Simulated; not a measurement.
# H8Sm6, r2SCAN: a self-consistent calculation at fixed positions

Program: an electronic-structure code (development build), plane waves with its own PAW datasets. The cell is a known structure type with other elements put in, at an estimated volume. It was generated, and needn't be a real material.

## Input

Lengths are in Å, energies in eV and positions fractional. Keys for the starting density, mixing and convergence are left out.

```yaml
crystal:
  lattice:
    - [-3.718678, 3.718678, 3.718678]
    - [3.718678, -3.718678, 3.718678]
    - [3.718678, 3.718678, -3.718678]
  atoms:
    - { symbol: H, position: [0.144, 0.144, 0.144] }
    - { symbol: H, position: [0.856, 0.5, 0.0] }
    - { symbol: H, position: [0.5, 0.0, 0.356] }
    - { symbol: H, position: [0.0, 0.856, 0.5] }
    - { symbol: H, position: [0.356, 0.5, 0.0] }
    - { symbol: H, position: [0.644, 0.644, 0.644] }
    - { symbol: H, position: [0.0, 0.356, 0.5] }
    - { symbol: H, position: [0.5, 0.0, 0.856] }
    - { symbol: Sm, position: [0.25, 0.625, 0.375] }
    - { symbol: Sm, position: [0.375, 0.25, 0.625] }
    - { symbol: Sm, position: [0.75, 0.875, 0.125] }
    - { symbol: Sm, position: [0.125, 0.75, 0.875] }
    - { symbol: Sm, position: [0.625, 0.375, 0.25] }
    - { symbol: Sm, position: [0.875, 0.125, 0.75] }
kpoints:
  mp_grid: { grid: [4, 4, 4], shift: [0.0, 0.0, 0.0] }
magnetization:
  spin_polarized: false
scf:
  occupations: { method: fermi_dirac }
hamiltonian:
  pseudopotentials: { kind: paw }
  xc: r2scan
basis:
  ecutwfc: 500
```

## Result

- Free energy: -49652.5153 eV per cell, -3546.6082 eV per atom (its zero depends on the PAW datasets)
- Energy extrapolated to zero smearing: -49652.2291 eV per cell
- Valence electrons: 104
- k-points at the start of the run: 36 (the crystal's symmetry wasn't imposed)
- Spin: not polarised

Electrons near each atom are the smooth valence density's integral over a sphere (radii in Å: H 0.66, Sm 1.40). The spheres may overlap, only waves up to 11 Å⁻¹ are summed, and the values aren't ionic charges.

| Atom | Electrons |
|---|---|
| H 1 | 0.64 |
| H 2 | 0.64 |
| H 3 | 0.64 |
| H 4 | 0.64 |
| H 5 | 0.64 |
| H 6 | 0.64 |
| H 7 | 0.64 |
| H 8 | 0.64 |
| Sm 9 | 13.79 |
| Sm 10 | 13.79 |
| Sm 11 | 13.79 |
| Sm 12 | 13.79 |
| Sm 13 | 13.79 |
| Sm 14 | 13.79 |

Long-wave Fourier components of the smooth valence density, as its integral over the cell times exp(-iG·r), in electrons:

| h k l | d, Å | Re | Im |
|---|---|---|---|
| 1 1 -1 | 3.719 | 0.00 | -0.02 |
| 1 -1 -1 | 3.719 | 0.00 | 0.02 |
| 0 2 -1 | 3.036 | -15.9 | 23.3 |
| 1 1 0 | 3.036 | 15.9 | 23.3 |
| 1 1 -2 | 3.036 | -15.9 | -23.3 |
| 0 1 1 | 3.036 | 15.9 | 23.3 |
| 0 1 -2 | 3.036 | 15.9 | 23.3 |
| 1 0 1 | 3.036 | 15.9 | 23.3 |
| 1 0 -2 | 3.036 | -15.9 | -23.3 |
| 1 -2 0 | 3.036 | 15.9 | 23.3 |
| 1 -2 1 | 3.036 | -15.9 | -23.3 |
| 2 0 -1 | 3.036 | 15.9 | -23.3 |
| 2 -1 0 | 3.036 | -15.9 | 23.3 |
| 2 -1 -1 | 3.036 | -15.9 | 23.3 |

This state isn't known to be the ground state.
